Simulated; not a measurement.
# Te2Cu3O6Br2, a composed functional: a self-consistent calculation at fixed positions

Program: an electronic-structure code (development build), plane waves with its own PAW datasets. The cell is strained, with displaced atoms. It was generated, and needn't be a real material.

## Input

Lengths are in Å, energies in eV and positions fractional. Keys for the starting density, mixing and convergence are left out.

```yaml
crystal:
  lattice:
    - [-8.256017, 0.219702, -0.111092]
    - [-1.257726, -3.22843, 4.452987]
    - [-1.425937, 3.081042, 4.296252]
  atoms:
    - { symbol: Te, position: [0.754763, 0.671555, 0.614924] }
    - { symbol: Te, position: [0.247678, 0.349279, 0.315354] }
    - { symbol: Cu, position: [0.623133, 0.092535, 0.125983] }
    - { symbol: Cu, position: [0.359801, 0.969053, 0.913419] }
    - { symbol: O, position: [0.616317, 0.410632, 0.805303] }
    - { symbol: O, position: [0.377364, 0.227784, 0.611455] }
    - { symbol: O, position: [0.376427, 0.56598, 0.246578] }
    - { symbol: O, position: [0.627092, 0.786565, 0.322954] }
    - { symbol: Cu, position: [0.506936, 0.468499, 0.527499] }
    - { symbol: O, position: [0.33905, 0.204176, 0.082276] }
    - { symbol: O, position: [0.627416, 0.863693, 0.797299] }
    - { symbol: Br, position: [0.855573, 0.219924, 0.190361] }
    - { symbol: Br, position: [0.130274, 0.852636, 0.744711] }
kpoints:
  mp_grid: { grid: [3, 4, 4], shift: [0.0, 0.0, 0.5] }
magnetization:
  spin_polarized: false
scf:
  occupations: { method: fermi_dirac }
  lower_state_search: "off"
hamiltonian:
  pseudopotentials: { kind: paw }
  xc: { exchange: { rpbe: 0.9, slater: 0.1 }, correlation: pbe }
basis:
  ecutwfc: 420
```

## Result

- Free energy: -42735.5981 eV per cell, -3287.3537 eV per atom (its zero depends on the PAW datasets)
- Energy extrapolated to zero smearing: -42735.5287 eV per cell
- Valence electrons: 139
- k-points at the start of the run: 24
- Spin: not polarised

Electrons near each atom are the smooth valence density's integral over a sphere (radii in Å: Te 1.40, Cu 1.40, O 0.95, Br 1.40). The spheres may overlap, only waves up to 11 Å⁻¹ are summed, and the values aren't ionic charges.

| Atom | Electrons |
|---|---|
| Te 1 | 14.96 |
| Te 2 | 15.75 |
| Cu 3 | 19.21 |
| Cu 4 | 19.13 |
| O 5 | 5.78 |
| O 6 | 5.82 |
| O 7 | 5.95 |
| O 8 | 5.80 |
| Cu 9 | 19.44 |
| O 10 | 5.94 |
| O 11 | 5.81 |
| Br 12 | 6.11 |
| Br 13 | 6.06 |

Long-wave Fourier components of the smooth valence density, as its integral over the cell times exp(-iG·r), in electrons:

| h k l | d, Å | Re | Im |
|---|---|---|---|
| 1 0 0 | 7.913 | -57.5 | -0.96 |
| 0 1 0 | 5.239 | 2.49 | -11.4 |
| 0 0 1 | 5.002 | -1.27 | -2.34 |
| 1 0 1 | 4.703 | -5.28 | -7.28 |
| 1 1 0 | 4.618 | -15.6 | 6.63 |
| 1 1 1 | 4.400 | 14.0 | -0.81 |
| 0 1 1 | 4.388 | 21.3 | -5.51 |
| 1 -1 0 | 4.156 | 15.9 | -9.54 |
| 2 0 0 | 3.957 | -12.2 | -2.07 |
| 1 0 -1 | 3.873 | 3.12 | -5.86 |
| 2 0 1 | 3.484 | -11.1 | 9.39 |
| 2 1 1 | 3.464 | -5.74 | 9.36 |
| 1 -1 -1 | 3.447 | -77.0 | -6.93 |
| 2 1 0 | 3.346 | -1.92 | -3.38 |

This state isn't known to be the ground state.
